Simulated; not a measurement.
# KSe3Co, HSE06: a self-consistent calculation at fixed positions

Program: an electronic-structure code (development build), plane waves with its own PAW datasets. The cell is a known structure type with other elements put in, at an estimated volume. It was generated, and needn't be a real material.

## Input

Lengths are in Å, energies in eV and positions fractional. Keys for the starting density, mixing and convergence are left out.

```yaml
crystal:
  lattice:
    - [4.662967, 0.0, 0.0]
    - [0.0, 4.662967, 0.0]
    - [0.0, 0.0, 4.662967]
  atoms:
    - { symbol: K, position: [0.0, 0.0, 0.0] }
    - { symbol: Se, position: [0.0, 0.5, 0.5] }
    - { symbol: Se, position: [0.5, 0.0, 0.5] }
    - { symbol: Se, position: [0.5, 0.5, 0.0] }
    - { symbol: Co, position: [0.5, 0.5, 0.5], spin: 3.0 }
kpoints:
  mp_grid: { grid: [4, 4, 4], shift: [0, 0, 0] }
magnetization:
  spin_polarized: true
scf:
  occupations: { method: fermi_dirac }
hamiltonian:
  pseudopotentials: { kind: paw }
  xc: hse06
basis:
  ecutwfc: 420
```

## Result

- Free energy: -23074.7788 eV per cell, -4614.9558 eV per atom (its zero depends on the PAW datasets)
- Energy extrapolated to zero smearing: -23074.7544 eV per cell
- Valence electrons: 74
- k-points at the start of the run: 10
- Spin: collinear
- Total spin moment of the cell: about 0.5 μB

Electrons near each atom are the smooth valence density's integral over a sphere (radii in Å: K 1.40, Se 1.40, Co 1.39). The spheres may overlap, only waves up to 11 Å⁻¹ are summed, and the values aren't ionic charges. The spin moments are the program's own, from other spheres that don't overlap.

| Atom | Electrons | Spin moment, μB |
|---|---|---|
| K 1 | 7.83 | -0.01 |
| Se 2 | 15.01 | -0.32 |
| Se 3 | 15.01 | -0.32 |
| Se 4 | 15.01 | -0.32 |
| Co 5 | 16.97 | 2.05 |

Long-wave Fourier components of the smooth valence density, as its integral over the cell times exp(-iG·r), in electrons:

| h k l | d, Å | Re | Im |
|---|---|---|---|
| 0 0 1 | 4.663 | -21.3 | 0.00 |
| 0 1 0 | 4.663 | -21.3 | 0.00 |
| 1 0 0 | 4.663 | -21.3 | 0.00 |
| 0 1 1 | 3.297 | 6.96 | 0.00 |
| 0 1 -1 | 3.297 | 6.92 | 0.00 |
| 1 0 1 | 3.297 | 6.96 | 0.00 |
| 1 0 -1 | 3.297 | 6.92 | 0.00 |
| 1 1 0 | 3.297 | 6.96 | 0.00 |
| 1 -1 0 | 3.297 | 6.92 | 0.00 |
| 1 1 1 | 2.692 | 22.9 | 0.00 |
| 1 1 -1 | 2.692 | 22.9 | 0.00 |
| 1 -1 1 | 2.692 | 22.9 | 0.00 |
| 1 -1 -1 | 2.692 | 22.9 | 0.00 |
| 0 0 2 | 2.332 | 41.4 | 0.00 |

This state isn't known to be the ground state.
